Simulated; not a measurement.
# Rh4C8Lu4, r2SCAN: a self-consistent calculation at fixed positions

Program: an electronic-structure code (development build), plane waves with its own PAW datasets. The cell is a known structure type with other elements put in, then strained and with its atoms displaced. It was generated, and needn't be a real material.

## Input

Lengths are in Å, energies in eV and positions fractional. Keys for the starting density, mixing and convergence are left out.

```yaml
crystal:
  lattice:
    - [3.949637, -0.00861, -0.043965]
    - [-0.00861, 3.881888, 0.009152]
    - [-0.170955, 0.035586, 14.784417]
  atoms:
    - { symbol: Rh, position: [0.145128, 0.150922, 0.590946] }
    - { symbol: Rh, position: [0.842493, 0.151516, 0.342529] }
    - { symbol: Rh, position: [0.854189, 0.852283, 0.09297] }
    - { symbol: Rh, position: [0.157012, 0.836495, 0.840577] }
    - { symbol: C, position: [0.151056, 0.172837, 0.460504] }
    - { symbol: C, position: [0.829541, 0.133545, 0.213055] }
    - { symbol: C, position: [0.866298, 0.823866, 0.958496] }
    - { symbol: C, position: [0.168331, 0.849056, 0.71066] }
    - { symbol: C, position: [0.137732, 0.654053, 0.636036] }
    - { symbol: C, position: [0.357486, 0.150417, 0.3874] }
    - { symbol: C, position: [0.838832, 0.347318, 0.135619] }
    - { symbol: C, position: [0.650673, 0.848311, 0.88829] }
    - { symbol: Lu, position: [0.356461, 0.351984, 0.998692] }
    - { symbol: Lu, position: [0.64691, 0.362411, 0.751953] }
    - { symbol: Lu, position: [0.648016, 0.643054, 0.50009] }
    - { symbol: Lu, position: [0.338461, 0.649586, 0.251282] }
kpoints:
  mp_grid: { grid: [5, 5, 2], shift: [0.0, 0.5, 0.0] }
magnetization:
  spin_polarized: false
scf:
  occupations: { method: fermi_dirac }
  lower_state_search: "off"
hamiltonian:
  pseudopotentials: { kind: paw }
  xc: r2scan
basis:
  ecutwfc: 500
```

## Result

- Free energy: -86653.2060 eV per cell, -5415.8254 eV per atom (its zero depends on the PAW datasets)
- Energy extrapolated to zero smearing: -86653.1483 eV per cell
- Valence electrons: 200
- k-points at the start of the run: 26
- Spin: not polarised

Electrons near each atom are the smooth valence density's integral over a sphere (radii in Å: Rh 1.40, C 1.06, Lu 1.40). The spheres may overlap, only waves up to 11 Å⁻¹ are summed, and the values aren't ionic charges.

| Atom | Electrons |
|---|---|
| Rh 1 | 16.93 |
| Rh 2 | 16.92 |
| Rh 3 | 16.89 |
| Rh 4 | 16.90 |
| C 5 | 4.30 |
| C 6 | 4.25 |
| C 7 | 4.34 |
| C 8 | 4.36 |
| C 9 | 4.30 |
| C 10 | 4.22 |
| C 11 | 4.18 |
| C 12 | 4.29 |
| Lu 13 | 22.71 |
| Lu 14 | 22.72 |
| Lu 15 | 22.72 |
| Lu 16 | 22.71 |

Long-wave Fourier components of the smooth valence density, as its integral over the cell times exp(-iG·r), in electrons:

| h k l | d, Å | Re | Im |
|---|---|---|---|
| 0 0 1 | 14.781 | -0.23 | 0.17 |
| 0 0 2 | 7.391 | -0.06 | 1.41 |
| 0 0 3 | 4.927 | -0.82 | 0.32 |
| 1 0 0 | 3.949 | -9.63 | -0.47 |
| 0 1 0 | 3.882 | -12.4 | 1.19 |
| 1 0 -1 | 3.837 | -2.07 | -12.0 |
| 1 0 1 | 3.794 | 0.87 | -14.2 |
| 0 1 1 | 3.759 | 11.7 | -0.20 |
| 0 1 -1 | 3.750 | -11.7 | 4.39 |
| 0 0 4 | 3.695 | 38.2 | -25.6 |
| 1 0 -2 | 3.516 | -1.77 | 9.06 |
| 1 0 2 | 3.450 | -1.17 | -6.76 |
| 0 1 2 | 3.443 | 0.87 | 2.07 |
| 0 1 -2 | 3.430 | 0.77 | -6.18 |

This state isn't known to be the ground state.
